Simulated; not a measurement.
# Sn2Ru2As2O2, a composed functional: a self-consistent calculation at fixed positions

Program: an electronic-structure code (development build), plane waves with its own PAW datasets. The cell is a known structure type with other elements put in, at an estimated volume. It was generated, and needn't be a real material.

## Input

Lengths are in Å, energies in eV and positions fractional. Keys for the starting density, mixing and convergence are left out.

```yaml
crystal:
  lattice:
    - [3.9462922, 0.0, 0.0]
    - [0.0, 3.9462922, 0.0]
    - [0.0, 0.0, 7.91240738]
  atoms:
    - { symbol: Sn, position: [0.25, 0.25, 0.13338] }
    - { symbol: Sn, position: [0.75, 0.75, 0.86662] }
    - { symbol: Ru, position: [0.75, 0.25, 0.5] }
    - { symbol: Ru, position: [0.25, 0.75, 0.5] }
    - { symbol: As, position: [0.25, 0.25, 0.6664] }
    - { symbol: As, position: [0.75, 0.75, 0.3336] }
    - { symbol: O, position: [0.75, 0.25, 0.0] }
    - { symbol: O, position: [0.25, 0.75, 0.0] }
kpoints:
  mp_grid: { grid: [5, 5, 3], shift: [0.0, 0.0, 0.5] }
magnetization:
  spin_polarized: false
scf:
  occupations: { method: cold, width: 0.0351 }
  lower_state_search: "off"
hamiltonian:
  pseudopotentials: { kind: paw }
  xc: { exchange: r2scan, correlation: pbesol }
basis:
  ecutwfc: 500
```

## Result

- Free energy: -34771.3179 eV per cell, -4346.4147 eV per atom (its zero depends on the PAW datasets)
- Energy extrapolated to zero smearing: -34771.3180 eV per cell
- Valence electrons: 102
- k-points at the start of the run: 12
- Spin: not polarised

Electrons near each atom are the smooth valence density's integral over a sphere (radii in Å: Sn 1.40, Ru 1.40, As 1.40, O 0.95). The spheres may overlap, only waves up to 11 Å⁻¹ are summed, and the values aren't ionic charges.

| Atom | Electrons |
|---|---|
| Sn 1 | 12.13 |
| Sn 2 | 12.13 |
| Ru 3 | 15.60 |
| Ru 4 | 15.60 |
| As 5 | 14.70 |
| As 6 | 14.70 |
| O 7 | 5.72 |
| O 8 | 5.72 |

Long-wave Fourier components of the smooth valence density, as its integral over the cell times exp(-iG·r), in electrons:

| h k l | d, Å | Re | Im |
|---|---|---|---|
| 0 0 1 | 7.912 | -15.2 | 0.00 |
| 0 0 2 | 3.956 | 20.0 | 0.00 |
| 0 1 1 | 3.531 | 5.54 | 0.00 |
| 0 1 -1 | 3.531 | -5.54 | 0.00 |
| 1 0 1 | 3.531 | 5.54 | 0.00 |
| 1 0 -1 | 3.531 | -5.54 | 0.00 |
| 0 1 2 | 2.794 | -31.7 | 0.00 |
| 0 1 -2 | 2.794 | 31.7 | 0.00 |
| 1 0 2 | 2.794 | -31.7 | 0.00 |
| 1 0 -2 | 2.794 | 31.7 | 0.00 |
| 1 1 0 | 2.790 | -7.66 | 0.00 |
| 1 -1 0 | 2.790 | 7.66 | 0.00 |
| 0 0 3 | 2.638 | -2.18 | 0.00 |
| 1 1 1 | 2.632 | -9.19 | 0.00 |

This state isn't known to be the ground state.
